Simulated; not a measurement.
# Si2GdRh3, BLYP: a self-consistent calculation at fixed positions

Program: an electronic-structure code (development build), plane waves with its own PAW datasets. The cell is a known structure type with other elements put in, at an estimated volume. It was generated, and needn't be a real material.

## Input

Lengths are in Å, energies in eV and positions fractional. Keys for the starting density, mixing and convergence are left out.

```yaml
crystal:
  lattice:
    - [5.772121, 0.0, 0.0]
    - [-2.886061, 4.998809, 0.0]
    - [0.0, 0.0, 3.324605]
  atoms:
    - { symbol: Si, position: [0.3333, 0.6667, 0.0] }
    - { symbol: Si, position: [0.6666, 0.3333, 0.0] }
    - { symbol: Gd, position: [0.0, 0.0, 0.0] }
    - { symbol: Rh, position: [0.5, 0.0, 0.5] }
    - { symbol: Rh, position: [0.5, 0.5, 0.5] }
    - { symbol: Rh, position: [0.0, 0.5, 0.5] }
kpoints:
  mp_grid: { grid: [4, 4, 5], shift: [0.0, 0.0, 0.5] }
magnetization:
  spin_polarized: false
scf:
  occupations: { method: methfessel_paxton, width: 0.0376 }
  lower_state_search: "off"
hamiltonian:
  pseudopotentials: { kind: paw }
  xc: blyp
basis:
  ecutwfc: 420
```

## Result

- Free energy: -29881.1990 eV per cell, -4980.1998 eV per atom (its zero depends on the PAW datasets)
- Energy extrapolated to zero smearing: -29881.1993 eV per cell
- Valence electrons: 77
- k-points at the start of the run: 21
- Spin: not polarised

Electrons near each atom are the smooth valence density's integral over a sphere (radii in Å: Si 1.40, Gd 1.40, Rh 1.40). The spheres may overlap, only waves up to 11 Å⁻¹ are summed, and the values aren't ionic charges.

| Atom | Electrons |
|---|---|
| Si 1 | 4.20 |
| Si 2 | 4.20 |
| Gd 3 | 15.84 |
| Rh 4 | 16.67 |
| Rh 5 | 16.67 |
| Rh 6 | 16.67 |

Long-wave Fourier components of the smooth valence density, as its integral over the cell times exp(-iG·r), in electrons:

| h k l | d, Å | Re | Im |
|---|---|---|---|
| 0 1 0 | 4.999 | -2.45 | 0.00 |
| 1 0 0 | 4.999 | -2.45 | 0.00 |
| 1 -1 0 | 4.999 | -2.45 | 0.00 |
| 0 0 1 | 3.325 | -20.6 | 0.00 |
| 1 1 0 | 2.886 | 1.60 | 0.00 |
| 1 -2 0 | 2.886 | 1.60 | 0.00 |
| 2 -1 0 | 2.886 | 1.60 | 0.00 |
| 0 1 1 | 2.768 | 18.9 | 0.00 |
| 0 1 -1 | 2.768 | 18.9 | 0.00 |
| 1 0 1 | 2.768 | 18.9 | 0.00 |
| 1 0 -1 | 2.768 | 18.9 | 0.00 |
| 1 -1 1 | 2.768 | 18.9 | 0.00 |
| 1 -1 -1 | 2.768 | 18.9 | 0.00 |
| 0 2 0 | 2.499 | 35.2 | 0.00 |

A later search on this cell and these settings reached a state 41 meV per atom lower, so the state above isn't the ground state.
